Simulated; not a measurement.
# V2Cu4O8, PBE +U: a self-consistent calculation at fixed positions

Program: an electronic-structure code (development build), plane waves with its own PAW datasets. The cell is a known structure type with other elements put in, at an estimated volume. It was generated, and needn't be a real material.

## Input

Lengths are in Å, energies in eV and positions fractional. Keys for the starting density, mixing and convergence are left out.

```yaml
crystal:
  lattice:
    - [0.0, 4.25735159, 4.25735159]
    - [4.25735159, 0.0, 4.25735159]
    - [4.25735159, 4.25735159, 0.0]
  atoms:
    - { symbol: V, position: [0.0, 0.0, 0.0], spin: -2.0 }
    - { symbol: V, position: [0.25, 0.25, 0.25], spin: -2.0 }
    - { symbol: Cu, position: [0.625, 0.625, 0.625], spin: 1.0 }
    - { symbol: Cu, position: [0.125, 0.625, 0.625], spin: 1.0 }
    - { symbol: Cu, position: [0.625, 0.625, 0.125], spin: 1.0 }
    - { symbol: Cu, position: [0.625, 0.125, 0.625], spin: 1.0 }
    - { symbol: O, position: [0.375, 0.375, 0.375] }
    - { symbol: O, position: [0.375, 0.875, 0.875] }
    - { symbol: O, position: [0.375, 0.375, 0.875] }
    - { symbol: O, position: [0.875, 0.375, 0.875] }
    - { symbol: O, position: [0.875, 0.375, 0.375] }
    - { symbol: O, position: [0.875, 0.875, 0.875] }
    - { symbol: O, position: [0.375, 0.875, 0.375] }
    - { symbol: O, position: [0.875, 0.875, 0.375] }
kpoints:
  mp_grid: { grid: [4, 4, 4], shift: [0.0, 0.0, 0.0] }
magnetization:
  spin_polarized: true
scf:
  occupations: { method: gaussian, width: 0.0156 }
hamiltonian:
  pseudopotentials: { kind: paw }
  xc: pbe
  hubbard:
    projectors: all-electron-ortho-atomic
    sites:
      - { species: Cu, l: d, u_eff: 5.31 }
      - { species: V, l: d, u_eff: 1.24 }
basis:
  ecutwfc: 420
```

## Result

- Free energy: -36856.7071 eV per cell, -2632.6219 eV per atom (its zero depends on the PAW datasets)
- Energy extrapolated to zero smearing: -36856.7069 eV per cell
- Valence electrons: 150
- k-points at the start of the run: 36 (the crystal's symmetry wasn't imposed)
- Spin: collinear
- Total spin moment of the cell: about 2.0 μB

Electrons near each atom are the smooth valence density's integral over a sphere (radii in Å: V 1.40, Cu 1.40, O 0.95). The spheres may overlap, only waves up to 11 Å⁻¹ are summed, and the values aren't ionic charges. The spin moments are the program's own, from other spheres that don't overlap.

| Atom | Electrons | Spin moment, μB |
|---|---|---|
| V 1 | 13.26 | -0.17 |
| V 2 | 13.26 | -0.17 |
| Cu 3 | 18.55 | 0.37 |
| Cu 4 | 18.55 | 0.37 |
| Cu 5 | 18.55 | 0.37 |
| Cu 6 | 18.56 | 0.37 |
| O 7 | 5.63 | 0.11 |
| O 8 | 5.63 | 0.11 |
| O 9 | 5.63 | 0.11 |
| O 10 | 5.63 | 0.11 |
| O 11 | 5.63 | 0.11 |
| O 12 | 5.63 | 0.11 |
| O 13 | 5.63 | 0.11 |
| O 14 | 5.63 | 0.11 |

Long-wave Fourier components of the smooth valence density, as its integral over the cell times exp(-iG·r), in electrons:

| h k l | d, Å | Re | Im |
|---|---|---|---|
| 0 0 1 | 4.916 | -13.4 | 13.4 |
| 0 1 0 | 4.916 | -13.4 | 13.4 |
| 1 0 0 | 4.916 | -13.4 | 13.4 |
| 1 1 1 | 4.916 | -13.4 | -13.4 |
| 0 1 -1 | 3.010 | 16.3 | 0.00 |
| 1 0 -1 | 3.010 | 16.3 | 0.00 |
| 1 1 2 | 3.010 | 16.3 | 0.00 |
| 1 2 1 | 3.010 | 16.3 | 0.00 |
| 1 -1 0 | 3.010 | 16.3 | 0.00 |
| 2 1 1 | 3.010 | 16.3 | 0.00 |
| 0 1 2 | 2.567 | 26.3 | 26.3 |
| 0 2 1 | 2.567 | 26.3 | 26.3 |
| 1 0 2 | 2.567 | 26.4 | 26.4 |
| 1 1 -1 | 2.567 | 26.3 | -26.3 |

This state isn't known to be the ground state.
